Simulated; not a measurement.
# Ag2As, r2SCAN: a self-consistent calculation at fixed positions

Program: an electronic-structure code (development build), plane waves with its own PAW datasets. The cell is a known structure type with other elements put in, then strained and with its atoms displaced. It was generated, and needn't be a real material.

## Input

Lengths are in Å, energies in eV and positions fractional. Keys for the starting density, mixing and convergence are left out.

```yaml
crystal:
  lattice:
    - [-0.003621, 3.575023, 0.001219]
    - [3.582727, -0.003621, -0.003785]
    - [1.794275, 1.78418, -4.469868]
  atoms:
    - { symbol: Ag, position: [0.417584, 0.363082, 0.287074] }
    - { symbol: Ag, position: [0.602248, 0.567957, 0.718085] }
    - { symbol: As, position: [0.933523, 0.995263, 0.985762] }
kpoints:
  mp_grid: { grid: [5, 5, 4], shift: [0.5, 0.5, 0.5] }
magnetization:
  spin_polarized: false
scf:
  occupations: { method: fermi_dirac }
  lower_state_search: "off"
hamiltonian:
  pseudopotentials: { kind: paw }
  xc: r2scan
basis:
  ecutwfc: 500
```

## Result

- Free energy: -20071.4253 eV per cell, -6690.4751 eV per atom (its zero depends on the PAW datasets)
- Energy extrapolated to zero smearing: -20071.4076 eV per cell
- Valence electrons: 53
- k-points at the start of the run: 50
- Spin: not polarised

Electrons near each atom are the smooth valence density's integral over a sphere (radii in Å: Ag 1.40, As 1.40). The spheres may overlap, only waves up to 11 Å⁻¹ are summed, and the values aren't ionic charges.

| Atom | Electrons |
|---|---|
| Ag 1 | 18.12 |
| Ag 2 | 18.11 |
| As 3 | 14.02 |

Long-wave Fourier components of the smooth valence density, as its integral over the cell times exp(-iG·r), in electrons:

| h k l | d, Å | Re | Im |
|---|---|---|---|
| 0 0 1 | 4.469 | 5.54 | 1.21 |
| 0 1 1 | 3.328 | -0.34 | -0.96 |
| 0 1 0 | 3.323 | -10.4 | -4.34 |
| 1 0 0 | 3.320 | -12.8 | 5.77 |
| 1 0 1 | 3.318 | -0.23 | 5.94 |
| 1 -1 0 | 2.533 | 29.3 | -2.73 |
| 1 1 1 | 2.528 | 25.9 | 7.05 |
| 0 1 2 | 2.293 | 27.0 | 5.24 |
| 1 0 -1 | 2.289 | 21.7 | 1.93 |
| 0 1 -1 | 2.288 | 22.6 | 2.98 |
| 1 0 2 | 2.288 | 26.1 | 2.65 |
| 0 0 2 | 2.234 | -9.77 | 1.97 |
| 1 -1 -1 | 2.206 | 4.73 | 3.04 |
| 1 -1 1 | 2.202 | 1.97 | 5.11 |

This state isn't known to be the ground state.
